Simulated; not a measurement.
# PNH3, B3LYP: a self-consistent calculation at fixed positions

Program: an electronic-structure code (development build), plane waves with its own PAW datasets. The system is an isolated atom, molecule or cluster in a periodic box.

## Input

Lengths are in Å, energies in eV and positions fractional. Keys for the starting density, mixing and convergence are left out.

```yaml
crystal:
  lattice:
    - [10.00456, 0.0, 0.0]
    - [0.0, 9.943797, 0.0]
    - [0.0, 0.0, 9.387643]
  atoms:
    - { symbol: P, position: [0.497102871, 0.530379598, 0.571151326], spin: 0.0 }
    - { symbol: "N", position: [0.472082553, 0.381272397, 0.473106041], spin: 1.0 }
    - { symbol: H, position: [0.621987703, 0.560127714, 0.516763182], spin: 0.0 }
    - { symbol: H, position: [0.430718092, 0.618727603, 0.47482312], spin: 0.0 }
    - { symbol: H, position: [0.378012297, 0.392361472, 0.428848674], spin: 0.0 }
kpoints:
  mp_grid: { grid: [1, 1, 1], shift: [0, 0, 0] }
magnetization:
  spin_polarized: true
scf:
  occupations: { method: fermi_dirac }
hamiltonian:
  pseudopotentials: { kind: paw }
  xc: b3lyp
basis:
  ecutwfc: 420
```

## Result

- Free energy: -1192.4395 eV per cell, -238.4879 eV per atom (its zero depends on the PAW datasets)
- Valence electrons: 13
- k-points at the start of the run: 1
- Spin: collinear
- Total spin moment of the cell: about 1.0 μB

Electrons near each atom are the smooth valence density's integral over a sphere (radii in Å: P 1.39, N 1.02, H 0.66). The spheres may overlap, only waves up to 11 Å⁻¹ are summed, and the values aren't ionic charges. The spin moments are the program's own, from other spheres that don't overlap.

| Atom | Electrons | Spin moment, μB |
|---|---|---|
| P 1 | 5.26 | 0.01 |
| N 2 | 4.92 | 0.22 |
| H 3 | 0.78 | 0.03 |
| H 4 | 0.75 | 0.02 |
| H 5 | 0.94 | 0.00 |

Long-wave Fourier components of the smooth valence density, as its integral over the cell times exp(-iG·r), in electrons:

| h k l | d, Å | Re | Im |
|---|---|---|---|
| 1 0 0 | 10.005 | -11.6 | -1.25 |
| 0 1 0 | 9.944 | -10.2 | -2.14 |
| 0 0 1 | 9.388 | -11.5 | 0.68 |
| 1 1 0 | 7.053 | 8.30 | 2.86 |
| 1 -1 0 | 7.053 | 9.95 | -1.26 |
| 1 0 1 | 6.846 | 9.85 | 0.47 |
| 1 0 -1 | 6.846 | 10.7 | 1.75 |
| 0 1 1 | 6.826 | 7.93 | 1.22 |
| 0 1 -1 | 6.826 | 10.0 | 2.94 |
| 1 1 1 | 5.639 | -6.00 | -1.75 |
| 1 1 -1 | 5.639 | -8.49 | -3.67 |
| 1 -1 1 | 5.639 | -9.39 | 1.95 |
| 1 -1 -1 | 5.639 | -8.14 | 0.67 |
| 2 0 0 | 5.002 | 8.27 | 2.17 |

This state isn't known to be the ground state.
